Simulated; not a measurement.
# Y2K2S4, r2SCAN: a self-consistent calculation at fixed positions

Program: an electronic-structure code (development build), plane waves with its own PAW datasets. The cell is a known structure type with other elements put in, at an estimated volume, with no exact symmetry. It was generated, and needn't be a real material.

## Input

Lengths are in Å, energies in eV and positions fractional. Keys for the starting density, mixing and convergence are left out.

```yaml
crystal:
  lattice:
    - [6.11727524, 3.71937238, 0.11176095]
    - [-1.96825311, 3.59667567, -0.0433487]
    - [0.10525448, -2.42780512, 7.42079478]
  atoms:
    - { symbol: "Y", position: [0.250346, 0.701678, 0.507846] }
    - { symbol: "Y", position: [0.762994, 0.253525, 0.500229] }
    - { symbol: K, position: [0.990546, 0.989822, 0.002621] }
    - { symbol: K, position: [0.484796, 0.508997, 0.005095] }
    - { symbol: S, position: [0.110199, 0.361349, 0.705865] }
    - { symbol: S, position: [0.634988, 0.808868, 0.70429] }
    - { symbol: S, position: [0.349668, 0.087893, 0.287576] }
    - { symbol: S, position: [0.89379, 0.647241, 0.306136] }
kpoints:
  mp_grid: { grid: [3, 5, 3], shift: [0.0, 0.0, 0.0] }
magnetization:
  spin_polarized: false
scf:
  occupations: { method: fermi_dirac }
  lower_state_search: "off"
hamiltonian:
  pseudopotentials: { kind: paw }
  xc: r2scan
basis:
  ecutwfc: 500
```

## Result

- Free energy: -14444.6078 eV per cell, -1805.5760 eV per atom (its zero depends on the PAW datasets)
- Energy extrapolated to zero smearing: -14444.6078 eV per cell
- Valence electrons: 64
- k-points at the start of the run: 23
- Spin: not polarised

Electrons near each atom are the smooth valence density's integral over a sphere (radii in Å: Y 1.40, K 1.40, S 1.32). The spheres may overlap, only waves up to 11 Å⁻¹ are summed, and the values aren't ionic charges.

| Atom | Electrons |
|---|---|
| Y 1 | 8.73 |
| Y 2 | 8.76 |
| K 3 | 7.85 |
| K 4 | 7.84 |
| S 5 | 5.41 |
| S 6 | 5.39 |
| S 7 | 5.36 |
| S 8 | 5.41 |

Long-wave Fourier components of the smooth valence density, as the integral over the cell of the density times exp(-iG·r), in electrons:

| h k l | d, Å | Re | Im |
|---|---|---|---|
| 0 0 1 | 7.414 | -8.99 | 0.13 |
| 1 0 0 | 7.094 | 2.41 | -0.76 |
| 1 0 -1 | 5.487 | -0.20 | -0.36 |
| 1 0 1 | 4.827 | -2.44 | -0.70 |
| 0 1 -1 | 3.970 | 2.49 | 2.38 |
| 0 1 0 | 3.925 | -2.32 | 2.18 |
| 0 0 2 | 3.707 | 12.4 | -1.10 |
| 1 1 -1 | 3.581 | 2.19 | 0.40 |
| 2 0 0 | 3.547 | -0.81 | 2.64 |
| 1 0 -2 | 3.472 | 0.41 | -0.47 |
| 1 1 0 | 3.444 | 10.1 | -0.12 |
| 1 -1 0 | 3.425 | 1.05 | 2.59 |
| 2 0 -1 | 3.372 | 10.4 | 0.80 |
| 1 -1 1 | 3.359 | 9.97 | -0.10 |

This state isn't known to be the ground state.
